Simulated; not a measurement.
# O2Na2H2, PBE: a self-consistent calculation at fixed positions

Program: an electronic-structure code (development build), plane waves with its own PAW datasets. The cell is strained, with displaced atoms. It was generated, and needn't be a real material.

## Input

Lengths are in Å, energies in eV and positions fractional. Keys for the starting density, mixing and convergence are left out.

```yaml
crystal:
  lattice:
    - [3.494497, 0.081485, 0.059756]
    - [0.081342, 3.456838, -0.098424]
    - [1.499113, -0.131253, 5.654666]
  atoms:
    - { symbol: O, position: [0.92986, 0.255075, 0.232176] }
    - { symbol: O, position: [0.086218, 0.746086, 0.768469] }
    - { symbol: Na, position: [0.493455, 0.250626, 0.82422] }
    - { symbol: Na, position: [0.517533, 0.754542, 0.172134] }
    - { symbol: H, position: [0.671564, 0.25261, 0.39233] }
    - { symbol: H, position: [0.332012, 0.746583, 0.608004] }
kpoints:
  mp_grid: { grid: [5, 5, 3], shift: [0.0, 0.0, 0.5] }
magnetization:
  spin_polarized: false
scf:
  occupations: { method: fermi_dirac, width: 0.0488 }
  lower_state_search: "off"
hamiltonian:
  pseudopotentials: { kind: paw }
  xc: pbe
basis:
  ecutwfc: 420
```

## Result

- Free energy: -4140.6597 eV per cell, -690.1100 eV per atom (its zero depends on the PAW datasets)
- Energy extrapolated to zero smearing: -4140.6597 eV per cell
- Valence electrons: 32
- k-points at the start of the run: 38
- Spin: not polarised

Electrons near each atom are the smooth valence density's integral over a sphere (radii in Å: O 0.95, Na 1.40, H 0.66). The spheres may overlap, only waves up to 11 Å⁻¹ are summed, and the values aren't ionic charges.

| Atom | Electrons |
|---|---|
| O 1 | 5.65 |
| O 2 | 5.67 |
| Na 3 | 8.37 |
| Na 4 | 8.35 |
| H 5 | 0.79 |
| H 6 | 0.83 |

Long-wave Fourier components of the smooth valence density, as its integral over the cell times exp(-iG·r), in electrons:

| h k l | d, Å | Re | Im |
|---|---|---|---|
| 0 0 1 | 5.621 | 7.41 | 0.09 |
| 0 1 0 | 3.450 | -0.13 | 0.00 |
| 1 0 0 | 3.358 | -5.61 | 0.04 |
| 1 0 1 | 3.311 | 1.16 | -0.18 |
| 0 1 -1 | 3.020 | -2.05 | 0.32 |
| 0 1 1 | 2.866 | 2.35 | -0.01 |
| 0 0 2 | 2.811 | -15.9 | -0.13 |
| 1 0 -1 | 2.587 | -9.84 | 0.45 |
| 1 0 2 | 2.523 | 1.25 | 0.24 |
| 1 1 0 | 2.482 | 3.19 | -0.14 |
| 1 1 1 | 2.419 | -17.7 | 0.79 |
| 1 -1 1 | 2.359 | 16.9 | -0.37 |
| 1 -1 0 | 2.336 | -3.58 | 0.16 |
| 0 1 -2 | 2.244 | -8.55 | 0.36 |

This state isn't known to be the ground state.
